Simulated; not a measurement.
# Sr4Au8, PBE: a self-consistent calculation at fixed positions

Program: an electronic-structure code (development build), plane waves with its own PAW datasets. The cell is strained, with displaced atoms. It was generated, and needn't be a real material.

## Input

Lengths are in Å, energies in eV and positions fractional. Keys for the starting density, mixing and convergence are left out.

```yaml
crystal:
  lattice:
    - [-2.409697, 3.886373, 4.219454]
    - [7.238237, 3.855565, 4.252697]
    - [2.385151, 3.864979, -4.214007]
  atoms:
    - { symbol: Sr, position: [0.556329, 0.24046, 0.735469] }
    - { symbol: Sr, position: [0.074709, 0.720875, 0.725868] }
    - { symbol: Sr, position: [0.97789, 0.260933, 0.320129] }
    - { symbol: Sr, position: [0.511891, 0.719036, 0.345685] }
    - { symbol: Au, position: [0.139212, 0.110747, 0.953978] }
    - { symbol: Au, position: [0.647244, 0.592067, 0.977788] }
    - { symbol: Au, position: [0.567253, 0.06766, 0.27164] }
    - { symbol: Au, position: [0.010454, 0.591001, 0.308943] }
    - { symbol: Au, position: [0.253157, 0.426389, 0.135467] }
    - { symbol: Au, position: [0.892833, 0.911815, 0.051601] }
    - { symbol: Au, position: [0.942792, 0.446824, 0.651402] }
    - { symbol: Au, position: [0.510939, 0.911843, 0.721709] }
kpoints:
  mp_grid: { grid: [3, 2, 3], shift: [0.0, 0.5, 0.0] }
magnetization:
  spin_polarized: false
scf:
  occupations: { method: fermi_dirac }
  lower_state_search: "off"
hamiltonian:
  pseudopotentials: { kind: paw }
  xc: pbe
basis:
  ecutwfc: 420
```

## Result

- Free energy: -119376.9779 eV per cell, -9948.0815 eV per atom (its zero depends on the PAW datasets)
- Energy extrapolated to zero smearing: -119376.9090 eV per cell
- Valence electrons: 192
- k-points at the start of the run: 9
- Spin: not polarised

Electrons near each atom are the smooth valence density's integral over a sphere (radii in Å: Sr 1.40, Au 1.40). The spheres may overlap, only waves up to 11 Å⁻¹ are summed, and the values aren't ionic charges.

| Atom | Electrons |
|---|---|
| Sr 1 | 8.01 |
| Sr 2 | 8.06 |
| Sr 3 | 8.10 |
| Sr 4 | 8.06 |
| Au 5 | 17.79 |
| Au 6 | 17.85 |
| Au 7 | 17.77 |
| Au 8 | 18.20 |
| Au 9 | 17.93 |
| Au 10 | 17.84 |
| Au 11 | 18.02 |
| Au 12 | 17.81 |

Long-wave Fourier components of the smooth valence density, as the integral over the cell of the density times exp(-iG·r), in electrons:

| h k l | d, Å | Re | Im |
|---|---|---|---|
| 0 1 0 | 8.403 | -5.79 | 5.29 |
| 1 1 0 | 5.716 | -46.1 | 0.82 |
| 0 0 1 | 5.708 | 28.7 | -10.8 |
| 1 0 0 | 5.700 | 13.2 | 7.78 |
| 0 1 1 | 5.665 | 8.64 | 8.28 |
| 1 0 -1 | 4.850 | 7.97 | 2.25 |
| 1 1 -1 | 4.225 | -16.1 | -4.48 |
| 0 2 0 | 4.202 | 33.7 | -9.80 |
| 1 -1 -1 | 4.177 | 45.3 | 6.77 |
| 0 1 -1 | 4.133 | 14.9 | -7.23 |
| 1 2 0 | 4.126 | 6.75 | 8.20 |
| 1 -1 0 | 4.107 | -10.3 | 9.60 |
| 0 2 1 | 4.084 | -6.48 | -14.8 |
| 1 1 1 | 3.876 | 44.9 | 4.27 |

This state isn't known to be the ground state.
